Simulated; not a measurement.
# Ti4As4Te4, r2SCAN: a self-consistent calculation at fixed positions

Program: an electronic-structure code (development build), plane waves with its own PAW datasets. The cell is strained, with displaced atoms. It was generated, and needn't be a real material.

## Input

Lengths are in Å, energies in eV and positions fractional. Keys for the starting density, mixing and convergence are left out.

```yaml
crystal:
  lattice:
    - [-0.19587, 5.40094, 0.094364]
    - [6.869139, -0.266652, -0.150094]
    - [1.753712, 2.518807, -6.335633]
  atoms:
    - { symbol: Ti, position: [0.124867, 0.315518, 0.761988] }
    - { symbol: Ti, position: [0.100622, 0.809487, 0.777943] }
    - { symbol: Ti, position: [0.868336, 0.170906, 0.232206] }
    - { symbol: Ti, position: [0.888923, 0.688577, 0.216089] }
    - { symbol: As, position: [0.257606, 0.004894, 0.996248] }
    - { symbol: As, position: [0.290118, 0.486515, 0.002609] }
    - { symbol: As, position: [0.764155, 0.01056, 0.018549] }
    - { symbol: As, position: [0.738536, 0.488703, 0.012803] }
    - { symbol: Te, position: [0.316965, 0.148372, 0.417518] }
    - { symbol: Te, position: [0.30928, 0.651476, 0.412387] }
    - { symbol: Te, position: [0.706456, 0.351247, 0.585511] }
    - { symbol: Te, position: [0.721219, 0.865523, 0.569065] }
kpoints:
  mp_grid: { grid: [4, 3, 3], shift: [0.0, 0.5, 0.5] }
magnetization:
  spin_polarized: false
scf:
  occupations: { method: fermi_dirac }
  lower_state_search: "off"
hamiltonian:
  pseudopotentials: { kind: paw }
  xc: r2scan
basis:
  ecutwfc: 500
```

## Result

- Free energy: -57462.0010 eV per cell, -4788.5001 eV per atom (its zero depends on the PAW datasets)
- Energy extrapolated to zero smearing: -57461.9377 eV per cell
- Valence electrons: 172
- k-points at the start of the run: 19
- Spin: not polarised

Electrons near each atom are the smooth valence density's integral over a sphere (radii in Å: Ti 1.40, As 1.40, Te 1.40). The spheres may overlap, only waves up to 11 Å⁻¹ are summed, and the values aren't ionic charges.

| Atom | Electrons |
|---|---|
| Ti 1 | 10.97 |
| Ti 2 | 10.91 |
| Ti 3 | 11.23 |
| Ti 4 | 11.02 |
| As 5 | 14.24 |
| As 6 | 14.17 |
| As 7 | 14.45 |
| As 8 | 14.32 |
| Te 9 | 14.22 |
| Te 10 | 14.20 |
| Te 11 | 14.19 |
| Te 12 | 14.25 |

Long-wave Fourier components of the smooth valence density, as its integral over the cell times exp(-iG·r), in electrons:

| h k l | d, Å | Re | Im |
|---|---|---|---|
| 0 1 0 | 6.546 | 1.97 | -3.40 |
| 0 0 1 | 6.338 | 11.5 | -3.66 |
| 0 1 1 | 5.432 | 0.37 | -2.79 |
| 1 0 0 | 5.018 | 9.65 | 2.46 |
| 1 0 1 | 4.900 | 18.9 | 2.10 |
| 1 -1 0 | 4.370 | 4.28 | -1.47 |
| 1 1 1 | 4.038 | 5.61 | -2.20 |
| 0 1 -1 | 3.998 | -2.73 | 0.38 |
| 1 -1 1 | 3.817 | 6.12 | -1.32 |
| 1 1 0 | 3.683 | 5.18 | 5.28 |
| 1 -1 -1 | 3.413 | 1.93 | -3.04 |
| 1 0 -1 | 3.380 | 7.28 | -3.09 |
| 0 2 1 | 3.341 | 6.29 | -2.26 |
| 0 2 0 | 3.273 | 11.0 | 0.70 |

This state isn't known to be the ground state.
